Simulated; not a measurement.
# Li2PbCd, LDA with spin-orbit coupling: a self-consistent calculation at fixed positions

Program: an electronic-structure code (development build), plane waves with its own PAW datasets. The cell is strained, with displaced atoms. It was generated, and needn't be a real material.

## Input

Lengths are in Å, energies in eV and positions fractional. Keys for the starting density, mixing and convergence are left out.

```yaml
crystal:
  lattice:
    - [-0.025954, 3.20232, 3.450218]
    - [3.341201, -0.111125, 3.535389]
    - [3.372999, 3.31929, -0.142924]
  atoms:
    - { symbol: Li, position: [0.243853, 0.247743, 0.23844] }
    - { symbol: Pb, position: [0.013646, 0.009472, 0.973318] }
    - { symbol: Cd, position: [0.730868, 0.751707, 0.755843] }
    - { symbol: Li, position: [0.484611, 0.511502, 0.518403] }
kpoints:
  mp_grid: { grid: [5, 5, 5], shift: [0.0, 0.0, 0.0] }
magnetization:
  noncollinear: true
  spin_orbit: true
scf:
  occupations: { method: fermi_dirac }
hamiltonian:
  pseudopotentials: { kind: paw_fr }
  xc: lda
basis:
  ecutwfc: 420
```

## Result

- Free energy: -20164.0816 eV per cell, -5041.0204 eV per atom (its zero depends on the PAW datasets)
- Energy extrapolated to zero smearing: -20164.0639 eV per cell
- Valence electrons: 40
- k-points at the start of the run: 63
- Spin: spinor wavefunctions, with every site's spin moment under 0.01 μB

Electrons near each atom are the smooth valence density's integral over a sphere (radii in Å: Li 1.40, Pb 1.40, Cd 1.40). The spheres may overlap, only waves up to 11 Å⁻¹ are summed, and the values aren't ionic charges.

| Atom | Electrons |
|---|---|
| Li 1 | 2.60 |
| Pb 2 | 12.23 |
| Cd 3 | 18.83 |
| Li 4 | 2.56 |

Long-wave Fourier components of the smooth valence density, as its integral over the cell times exp(-iG·r), in electrons:

| h k l | d, Å | Re | Im |
|---|---|---|---|
| 0 0 1 | 4.048 | 8.21 | 15.6 |
| 0 1 0 | 4.000 | 7.75 | 13.2 |
| 1 0 0 | 3.871 | 5.57 | 12.3 |
| 1 1 1 | 3.834 | 8.18 | -13.0 |
| 1 1 0 | 3.558 | -6.07 | -2.97 |
| 0 1 1 | 3.370 | -6.10 | 1.02 |
| 1 0 1 | 3.311 | -6.00 | -0.78 |
| 0 1 -1 | 2.508 | 20.9 | -1.06 |
| 1 0 -1 | 2.467 | 20.3 | 0.64 |
| 1 2 1 | 2.427 | 20.2 | 0.45 |
| 1 1 2 | 2.363 | 19.6 | 1.41 |
| 1 -1 0 | 2.361 | 19.6 | 1.61 |
| 2 1 1 | 2.348 | 19.3 | 2.03 |
| 1 1 -1 | 2.172 | 1.55 | 6.74 |

This state isn't known to be the ground state.
